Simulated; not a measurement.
# S8Tl4Au2P2, a composed functional: a self-consistent calculation at fixed positions

Program: an electronic-structure code (development build), plane waves with its own PAW datasets. The cell is strained, with displaced atoms. It was generated, and needn't be a real material.

## Input

Lengths are in Å, energies in eV and positions fractional. Keys for the starting density, mixing and convergence are left out.

```yaml
crystal:
  lattice:
    - [6.472597, 0.072575, -0.006523]
    - [0.074935, 6.639487, -0.082409]
    - [-0.62622, -0.120261, 9.069723]
  atoms:
    - { symbol: S, position: [0.890863, 0.484595, 0.23123] }
    - { symbol: S, position: [0.111901, 0.993917, 0.772676] }
    - { symbol: S, position: [0.107602, 0.516664, 0.765092] }
    - { symbol: S, position: [0.870828, 0.002227, 0.22757] }
    - { symbol: Tl, position: [0.435654, 0.240919, 0.151644] }
    - { symbol: Tl, position: [0.574329, 0.757921, 0.842551] }
    - { symbol: S, position: [0.303663, 0.252424, 0.518524] }
    - { symbol: S, position: [0.700881, 0.766611, 0.487773] }
    - { symbol: Au, position: [0.00474, 0.493346, 0.006639] }
    - { symbol: Au, position: [0.000865, 0.003934, 0.999892] }
    - { symbol: P, position: [0.28087, 0.243535, 0.726468] }
    - { symbol: P, position: [0.716115, 0.751135, 0.280891] }
    - { symbol: Tl, position: [0.7797, 0.256515, 0.534054] }
    - { symbol: Tl, position: [0.214159, 0.755898, 0.458653] }
    - { symbol: S, position: [0.554517, 0.239426, 0.841208] }
    - { symbol: S, position: [0.443877, 0.758408, 0.159058] }
kpoints:
  mp_grid: { grid: [3, 3, 2], shift: [0.5, 0.0, 0.5] }
magnetization:
  spin_polarized: false
scf:
  occupations: { method: fermi_dirac }
  lower_state_search: "off"
hamiltonian:
  pseudopotentials: { kind: paw }
  xc: { exchange: { rpbe: 0.13, b88: 0.87 }, correlation: lyp }
basis:
  ecutwfc: 420
```

## Result

- Free energy: -80995.9555 eV per cell, -5062.2472 eV per atom (its zero depends on the PAW datasets)
- Energy extrapolated to zero smearing: -80995.9552 eV per cell
- Valence electrons: 148
- k-points at the start of the run: 9
- Spin: not polarised

Electrons near each atom are the smooth valence density's integral over a sphere (radii in Å: S 1.32, Tl 1.40, Au 1.40, P 1.39). The spheres may overlap, only waves up to 11 Å⁻¹ are summed, and the values aren't ionic charges.

| Atom | Electrons |
|---|---|
| S 1 | 5.58 |
| S 2 | 5.61 |
| S 3 | 5.46 |
| S 4 | 5.60 |
| Tl 5 | 11.16 |
| Tl 6 | 11.15 |
| S 7 | 5.60 |
| S 8 | 5.62 |
| Au 9 | 17.98 |
| Au 10 | 18.00 |
| P 11 | 5.78 |
| P 12 | 5.82 |
| Tl 13 | 11.17 |
| Tl 14 | 11.16 |
| S 15 | 5.50 |
| S 16 | 5.47 |

Long-wave Fourier components of the smooth valence density, as the integral over the cell of the density times exp(-iG·r), in electrons:

| h k l | d, Å | Re | Im |
|---|---|---|---|
| 0 0 1 | 9.067 | 22.3 | -0.77 |
| 0 1 0 | 6.637 | 2.40 | -1.00 |
| 1 0 0 | 6.456 | 19.2 | 0.51 |
| 1 0 -1 | 5.441 | 12.6 | -0.22 |
| 0 1 -1 | 5.420 | -1.52 | -1.93 |
| 0 1 1 | 5.293 | 3.12 | -0.86 |
| 1 0 1 | 5.094 | 22.2 | -1.10 |
| 1 1 0 | 4.676 | -1.78 | 0.14 |
| 1 -1 0 | 4.580 | -2.23 | 0.56 |
| 0 0 2 | 4.534 | 23.2 | -0.97 |
| 1 1 -1 | 4.276 | -18.4 | -0.22 |
| 1 -1 -1 | 4.142 | 17.0 | -0.32 |
| 1 1 1 | 4.046 | -5.79 | -0.52 |
| 1 -1 1 | 4.037 | 5.20 | 3.32 |

This state isn't known to be the ground state.
